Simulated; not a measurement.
# Au2Be, r2SCAN: a self-consistent calculation at fixed positions

Program: an electronic-structure code (development build), plane waves with its own PAW datasets. The cell is a known structure type with other elements put in, at an estimated volume. It was generated, and needn't be a real material.

## Input

Lengths are in Å, energies in eV and positions fractional. Keys for the starting density, mixing and convergence are left out.

```yaml
crystal:
  lattice:
    - [0.0, 0.0, 3.788111]
    - [2.894556, 0.0, 0.0]
    - [1.447278, 4.196407, -1.894055]
  atoms:
    - { symbol: Au, position: [0.339, 0.661, 0.678] }
    - { symbol: Au, position: [0.661, 0.339, 0.322] }
    - { symbol: Be, position: [0.0, 0.0, 0.0] }
kpoints:
  mp_grid: { grid: [5, 7, 4], shift: [0.5, 0.5, 0.0] }
magnetization:
  spin_polarized: false
scf:
  occupations: { method: methfessel_paxton, width: 0.2688 }
  lower_state_search: "off"
hamiltonian:
  pseudopotentials: { kind: paw }
  xc: r2scan
basis:
  ecutwfc: 500
```

## Result

- Free energy: -26420.0412 eV per cell, -8806.6804 eV per atom (its zero depends on the PAW datasets)
- Energy extrapolated to zero smearing: -26420.0402 eV per cell
- Valence electrons: 40
- k-points at the start of the run: 71
- Spin: not polarised

Electrons near each atom are the smooth valence density's integral over a sphere (radii in Å: Au 1.40, Be 1.31). The spheres may overlap, only waves up to 11 Å⁻¹ are summed, and the values aren't ionic charges.

| Atom | Electrons |
|---|---|
| Au 1 | 17.96 |
| Au 2 | 17.96 |
| Be 3 | 1.48 |

Long-wave Fourier components of the smooth valence density, as the integral over the cell of the density times exp(-iG·r), in electrons:

| h k l | d, Å | Re | Im |
|---|---|---|---|
| 0 0 1 | 4.196 | -11.8 | 0.00 |
| 1 0 0 | 3.453 | -13.2 | 0.00 |
| 1 0 -1 | 3.453 | -13.2 | 0.00 |
| 0 1 0 | 2.736 | -11.1 | 0.00 |
| 0 1 1 | 2.736 | -11.1 | 0.00 |
| 1 1 0 | 2.300 | 17.5 | 0.00 |
| 1 -1 -1 | 2.300 | 17.5 | 0.00 |
| 1 0 1 | 2.250 | 16.9 | 0.00 |
| 1 0 -2 | 2.250 | 16.9 | 0.00 |
| 0 0 2 | 2.098 | -9.48 | 0.00 |
| 1 1 -1 | 2.017 | -6.28 | 0.00 |
| 1 -1 -2 | 2.017 | -6.28 | 0.00 |
| 1 1 1 | 2.017 | -6.29 | 0.00 |
| 1 -1 0 | 2.017 | -6.28 | 0.00 |

This state isn't known to be the ground state.
